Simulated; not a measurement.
# As2Li6, r2SCAN: a self-consistent calculation at fixed positions

Program: an electronic-structure code (development build), plane waves with its own PAW datasets. The cell is strained, with displaced atoms. It was generated, and needn't be a real material.

## Input

Lengths are in Å, energies in eV and positions fractional. Keys for the starting density, mixing and convergence are left out.

```yaml
crystal:
  lattice:
    - [2.358592, 4.001752, -0.079764]
    - [-2.251382, 3.939854, -0.12605]
    - [0.082402, -0.211542, 7.796912]
  atoms:
    - { symbol: As, position: [0.314323, 0.323182, 0.226309] }
    - { symbol: As, position: [0.676527, 0.667197, 0.73958] }
    - { symbol: Li, position: [0.054827, 0.96317, 0.215685] }
    - { symbol: Li, position: [0.978897, 0.018251, 0.752637] }
    - { symbol: Li, position: [0.304411, 0.36366, 0.5875] }
    - { symbol: Li, position: [0.594257, 0.725813, 0.055631] }
    - { symbol: Li, position: [0.280142, 0.431343, 0.932318] }
    - { symbol: Li, position: [0.640952, 0.630058, 0.402559] }
kpoints:
  mp_grid: { grid: [5, 5, 3], shift: [0.5, 0.5, 0.5] }
magnetization:
  spin_polarized: false
scf:
  occupations: { method: fermi_dirac }
  lower_state_search: "off"
hamiltonian:
  pseudopotentials: { kind: paw }
  xc: r2scan
basis:
  ecutwfc: 500
```

## Result

- Free energy: -10965.7760 eV per cell, -1370.7220 eV per atom (its zero depends on the PAW datasets)
- Energy extrapolated to zero smearing: -10965.7760 eV per cell
- Valence electrons: 48
- k-points at the start of the run: 38
- Spin: not polarised

Electrons near each atom are the smooth valence density's integral over a sphere (radii in Å: As 1.40, Li 1.40). The spheres may overlap, only waves up to 11 Å⁻¹ are summed, and the values aren't ionic charges.

| Atom | Electrons |
|---|---|
| As 1 | 14.14 |
| As 2 | 14.12 |
| Li 3 | 2.74 |
| Li 4 | 2.68 |
| Li 5 | 2.54 |
| Li 6 | 2.73 |
| Li 7 | 2.74 |
| Li 8 | 2.56 |

Long-wave Fourier components of the smooth valence density, as the integral over the cell of the density times exp(-iG·r), in electrons:

| h k l | d, Å | Re | Im |
|---|---|---|---|
| 0 0 1 | 7.787 | 2.28 | 0.23 |
| 1 0 0 | 4.033 | -10.2 | -1.96 |
| 1 1 0 | 3.965 | -13.0 | -1.16 |
| 0 1 0 | 3.937 | -12.2 | 1.02 |
| 0 0 2 | 3.894 | -22.4 | -5.53 |
| 1 1 -1 | 3.613 | -14.7 | 1.26 |
| 1 0 -1 | 3.593 | 18.1 | -3.07 |
| 0 1 -1 | 3.579 | 16.8 | 0.24 |
| 1 0 1 | 3.569 | -18.5 | -2.45 |
| 1 1 1 | 3.460 | 13.5 | 2.78 |
| 0 1 1 | 3.451 | -15.8 | -1.92 |
| 1 1 -2 | 2.856 | 4.85 | -1.50 |
| 0 1 -2 | 2.833 | 5.28 | 0.41 |
| 1 0 -2 | 2.813 | 5.11 | -1.64 |

This state isn't known to be the ground state.
